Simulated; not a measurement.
# O4C4H2Li2, r2SCAN: a self-consistent calculation at fixed positions

Program: an electronic-structure code (development build), plane waves with its own PAW datasets. The cell comes from a database entry, at a slightly scaled volume.

## Input

Lengths are in Å, energies in eV and positions fractional. Keys for the starting density, mixing and convergence are left out.

```yaml
crystal:
  lattice:
    - [3.311423, 0.0, 0.0]
    - [0.959591, 4.793591, 0.0]
    - [0.437094, 1.641441, 7.214147]
  atoms:
    - { symbol: O, position: [0.89721, 0.81525, 0.71909] }
    - { symbol: O, position: [0.10279, 0.18475, 0.28091] }
    - { symbol: O, position: [0.59625, 0.27147, 0.64509] }
    - { symbol: O, position: [0.40375, 0.72853, 0.35491] }
    - { symbol: C, position: [0.7996, 0.06094, 0.75257] }
    - { symbol: C, position: [0.2004, 0.93906, 0.24743] }
    - { symbol: C, position: [0.9194, 0.10644, 0.93227] }
    - { symbol: C, position: [0.0806, 0.89356, 0.06773] }
    - { symbol: H, position: [0.860289, 0.321404, 0.94742] }
    - { symbol: H, position: [0.139711, 0.678596, 0.05258] }
    - { symbol: Li, position: [0.4499, 0.6788, 0.6228] }
    - { symbol: Li, position: [0.5501, 0.3212, 0.3772] }
kpoints:
  mp_grid: { grid: [6, 4, 3], shift: [0.5, 0.5, 0.5] }
magnetization:
  spin_polarized: false
scf:
  occupations: { method: fermi_dirac, width: 0.0622 }
  lower_state_search: "off"
hamiltonian:
  pseudopotentials: { kind: paw }
  xc: r2scan
basis:
  ecutwfc: 500
```

## Result

- Free energy: -3726.0973 eV per cell, -310.5081 eV per atom (its zero depends on the PAW datasets)
- Energy extrapolated to zero smearing: -3726.0973 eV per cell
- Valence electrons: 48
- k-points at the start of the run: 36
- Spin: not polarised

Electrons near each atom are the smooth valence density's integral over a sphere (radii in Å: O 0.95, C 1.06, H 0.66, Li 1.40). The spheres may overlap, only waves up to 11 Å⁻¹ are summed, and the values aren't ionic charges.

| Atom | Electrons |
|---|---|
| O 1 | 6.02 |
| O 2 | 6.02 |
| O 3 | 6.03 |
| O 4 | 6.03 |
| C 5 | 5.70 |
| C 6 | 5.70 |
| C 7 | 4.73 |
| C 8 | 4.73 |
| H 9 | 0.91 |
| H 10 | 0.91 |
| Li 11 | 3.57 |
| Li 12 | 3.57 |

Long-wave Fourier components of the smooth valence density, as its integral over the cell times exp(-iG·r), in electrons:

| h k l | d, Å | Re | Im |
|---|---|---|---|
| 0 0 1 | 7.214 | -4.63 | 0.00 |
| 0 1 0 | 4.674 | 10.6 | 0.00 |
| 0 1 1 | 4.393 | 5.44 | 0.00 |
| 0 0 2 | 3.607 | -11.6 | 0.00 |
| 0 1 -1 | 3.577 | 4.91 | 0.00 |
| 1 0 0 | 3.247 | 2.82 | 0.00 |
| 0 1 2 | 3.222 | -4.08 | 0.00 |
| 1 0 1 | 2.977 | -3.40 | 0.00 |
| 1 0 -1 | 2.944 | 23.8 | 0.00 |
| 1 1 0 | 2.938 | 14.2 | 0.00 |
| 1 1 1 | 2.879 | -14.4 | 0.00 |
| 0 1 -2 | 2.591 | -4.80 | 0.00 |
| 1 1 -1 | 2.586 | 12.2 | 0.00 |
| 1 1 2 | 2.470 | 8.01 | 0.00 |

This state isn't known to be the ground state.
